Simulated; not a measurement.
# Ag2S2Fe2O2, r2SCAN: a self-consistent calculation at fixed positions

Program: an electronic-structure code (development build), plane waves with its own PAW datasets. The cell is a known structure type with other elements put in, then strained and with its atoms displaced. It was generated, and needn't be a real material.

## Input

Lengths are in Å, energies in eV and positions fractional. Keys for the starting density, mixing and convergence are left out.

```yaml
crystal:
  lattice:
    - [3.729666, -0.0283, -0.026131]
    - [-0.0283, 3.885317, 0.015616]
    - [-0.059106, 0.035324, 8.739661]
  atoms:
    - { symbol: Ag, position: [0.749916, 0.247861, 0.499884] }
    - { symbol: Ag, position: [0.258143, 0.755905, 0.494368] }
    - { symbol: S, position: [0.249776, 0.244289, 0.343071] }
    - { symbol: S, position: [0.742684, 0.753879, 0.656909] }
    - { symbol: Fe, position: [0.249665, 0.751157, 0.001474] }
    - { symbol: Fe, position: [0.743204, 0.249413, 0.997624] }
    - { symbol: O, position: [0.259743, 0.243777, 0.930065] }
    - { symbol: O, position: [0.759103, 0.745906, 0.074348] }
kpoints:
  mp_grid: { grid: [5, 5, 2], shift: [0.5, 0.5, 0.5] }
magnetization:
  spin_polarized: true
scf:
  occupations: { method: fermi_dirac }
hamiltonian:
  pseudopotentials: { kind: paw }
  xc: r2scan
basis:
  ecutwfc: 500
```

## Result

- Free energy: -27125.2347 eV per cell, -3390.6543 eV per atom (its zero depends on the PAW datasets)
- Energy extrapolated to zero smearing: -27125.1684 eV per cell
- Valence electrons: 94
- k-points at the start of the run: 25
- Spin: collinear
- Total spin moment of the cell: about 8.7 μB

Electrons near each atom are the smooth valence density's integral over a sphere (radii in Å: Ag 1.40, S 1.32, Fe 1.40, O 0.95). The spheres may overlap, only waves up to 11 Å⁻¹ are summed, and the values aren't ionic charges. The spin moments are the program's own, from other spheres that don't overlap.

| Atom | Electrons | Spin moment, μB |
|---|---|---|
| Ag 1 | 18.61 | 0.03 |
| Ag 2 | 18.62 | 0.03 |
| S 3 | 5.61 | 0.06 |
| S 4 | 5.56 | 0.06 |
| Fe 5 | 15.66 | 3.48 |
| Fe 6 | 15.69 | 3.43 |
| O 7 | 5.76 | 0.36 |
| O 8 | 5.73 | 0.37 |

Long-wave Fourier components of the smooth valence density, as its integral over the cell times exp(-iG·r), in electrons:

| h k l | d, Å | Re | Im |
|---|---|---|---|
| 0 0 1 | 8.739 | -1.19 | -0.71 |
| 0 0 2 | 4.369 | 60.3 | 1.08 |
| 0 1 0 | 3.885 | 1.18 | 0.00 |
| 1 0 0 | 3.729 | -1.43 | 0.01 |
| 0 1 1 | 3.560 | -1.09 | 0.05 |
| 0 1 -1 | 3.539 | -0.19 | -0.13 |
| 1 0 -1 | 3.447 | 2.14 | 0.26 |
| 1 0 1 | 3.413 | -1.53 | -0.45 |
| 0 1 2 | 2.915 | 11.9 | 0.06 |
| 0 0 3 | 2.913 | 4.35 | -1.23 |
| 0 1 -2 | 2.892 | -10.4 | -0.50 |
| 1 0 -2 | 2.856 | -12.6 | 0.21 |
| 1 0 2 | 2.817 | 10.3 | -0.50 |
| 1 -1 0 | 2.710 | -31.8 | -0.91 |

This state isn't known to be the ground state.
